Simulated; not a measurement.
# BiKS2, r2SCAN: a self-consistent calculation at fixed positions

Program: an electronic-structure code (development build), plane waves with its own PAW datasets. The cell is a known structure type with other elements put in, then strained and with its atoms displaced. It was generated, and needn't be a real material.

## Input

Lengths are in Å, energies in eV and positions fractional. Keys for the starting density, mixing and convergence are left out.

```yaml
crystal:
  lattice:
    - [4.254474, -0.02612, -0.002607]
    - [-2.149857, 3.680703, 0.02059]
    - [-2.139471, 1.275692, 7.576903]
  atoms:
    - { symbol: Bi, position: [0.542846, 0.452445, 0.501324] }
    - { symbol: K, position: [0.991456, 0.982036, 0.019889] }
    - { symbol: S, position: [0.278945, 0.808439, 0.699401] }
    - { symbol: S, position: [0.771309, 0.204905, 0.276049] }
kpoints:
  mp_grid: { grid: [5, 5, 3], shift: [0.0, 0.5, 0.0] }
magnetization:
  spin_polarized: false
scf:
  occupations: { method: fermi_dirac }
  lower_state_search: "off"
hamiltonian:
  pseudopotentials: { kind: paw }
  xc: r2scan
basis:
  ecutwfc: 500
```

## Result

- Free energy: -15768.5722 eV per cell, -3942.1430 eV per atom (its zero depends on the PAW datasets)
- Energy extrapolated to zero smearing: -15768.5722 eV per cell
- Valence electrons: 36
- k-points at the start of the run: 38
- Spin: not polarised

Electrons near each atom are the smooth valence density's integral over a sphere (radii in Å: Bi 1.40, K 1.40, S 1.32). The spheres may overlap, only waves up to 11 Å⁻¹ are summed, and the values aren't ionic charges.

| Atom | Electrons |
|---|---|
| Bi 1 | 12.56 |
| K 2 | 7.84 |
| S 3 | 5.27 |
| S 4 | 5.23 |

Long-wave Fourier components of the smooth valence density, as the integral over the cell of the density times exp(-iG·r), in electrons:

| h k l | d, Å | Re | Im |
|---|---|---|---|
| 0 0 1 | 7.569 | -7.87 | -1.12 |
| 0 0 2 | 3.784 | 8.92 | -2.64 |
| 1 -1 -1 | 3.655 | -2.48 | 5.34 |
| 1 0 0 | 3.616 | -3.26 | 2.80 |
| 0 1 0 | 3.614 | -0.78 | -2.10 |
| 1 -1 0 | 3.511 | 6.96 | -4.46 |
| 0 1 1 | 3.501 | 7.66 | 2.29 |
| 1 0 -1 | 3.480 | 8.02 | 0.20 |
| 1 -1 -2 | 3.109 | 17.4 | -4.74 |
| 1 0 1 | 3.082 | 18.3 | -3.00 |
| 0 1 -1 | 3.066 | 17.3 | 2.98 |
| 0 1 2 | 2.868 | -1.64 | -2.64 |
| 1 -1 1 | 2.860 | 0.97 | 3.09 |
| 1 0 -2 | 2.844 | -0.38 | 2.59 |

This state isn't known to be the ground state.
